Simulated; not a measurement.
# In2Ag2Se4, a composed functional: a self-consistent calculation at fixed positions

Program: an electronic-structure code (development build), plane waves with its own PAW datasets. The cell is strained, with displaced atoms. It was generated, and needn't be a real material. It carries a charge of -1 e.

## Input

Lengths are in Å, energies in eV and positions fractional. Keys for the starting density, mixing and convergence are left out.

```yaml
crystal:
  lattice:
    - [-0.27592, 6.474743, 0.056768]
    - [6.044224, -0.27592, -0.030401]
    - [2.91328, 3.04502, -6.014181]
  atoms:
    - { symbol: In, position: [0.49584, 0.499095, 0.996562] }
    - { symbol: In, position: [0.243762, 0.741801, 0.49334] }
    - { symbol: Ag, position: [0.998132, 0.991979, 0.998949] }
    - { symbol: Ag, position: [0.754072, 0.251805, 0.499452] }
    - { symbol: Se, position: [0.381265, 0.371057, 0.754667] }
    - { symbol: Se, position: [0.613212, 0.109276, 0.255339] }
    - { symbol: Se, position: [0.865232, 0.885298, 0.751904] }
    - { symbol: Se, position: [0.114135, 0.620201, 0.249353] }
kpoints:
  mp_grid: { grid: [3, 4, 3], shift: [0.0, 0.5, 0.5] }
magnetization:
  spin_polarized: false
scf:
  occupations: { method: fermi_dirac }
  lower_state_search: "off"
hamiltonian:
  pseudopotentials: { kind: paw }
  xc:
    exchange: { pbe: { weight: 1.0, kappa: 1.034, mu: 0.2616 } }
    correlation: { pbe: { weight: 1.0, beta: 0.0454 } }
total_charge: -1
basis:
  ecutwfc: 420
```

## Result

- Free energy: -48564.3353 eV per cell, -6070.5419 eV per atom (its zero depends on the PAW datasets)
- Energy extrapolated to zero smearing: -48564.2791 eV per cell
- Valence electrons: 129
- k-points at the start of the run: 18
- Spin: not polarised

Electrons near each atom are the smooth valence density's integral over a sphere (radii in Å: In 1.40, Ag 1.40, Se 1.40). The spheres may overlap, only waves up to 11 Å⁻¹ are summed, and the values aren't ionic charges.

| Atom | Electrons |
|---|---|
| In 1 | 11.49 |
| In 2 | 11.49 |
| Ag 3 | 18.09 |
| Ag 4 | 18.11 |
| Se 5 | 15.13 |
| Se 6 | 15.10 |
| Se 7 | 15.12 |
| Se 8 | 15.15 |

Long-wave Fourier components of the smooth valence density, as the integral over the cell of the density times exp(-iG·r), in electrons:

| h k l | d, Å | Re | Im |
|---|---|---|---|
| 0 0 1 | 6.027 | 0.18 | -0.15 |
| 1 0 0 | 5.731 | 5.75 | 6.86 |
| 1 0 1 | 5.650 | 3.89 | -7.68 |
| 0 1 1 | 5.409 | 8.11 | 7.03 |
| 0 1 0 | 5.372 | 6.73 | -5.37 |
| 1 -1 0 | 4.612 | -0.15 | 0.58 |
| 1 1 1 | 4.224 | -0.16 | 4.72 |
| 1 -1 -1 | 3.696 | 48.1 | -50.4 |
| 1 -1 1 | 3.630 | 45.8 | 48.6 |
| 1 1 0 | 3.467 | 41.5 | 48.7 |
| 1 1 2 | 3.450 | 45.6 | -44.6 |
| 1 0 -1 | 3.437 | 6.14 | -5.08 |
| 1 0 2 | 3.385 | 7.28 | 3.56 |
| 0 1 2 | 3.357 | 3.93 | -4.48 |

This state isn't known to be the ground state.
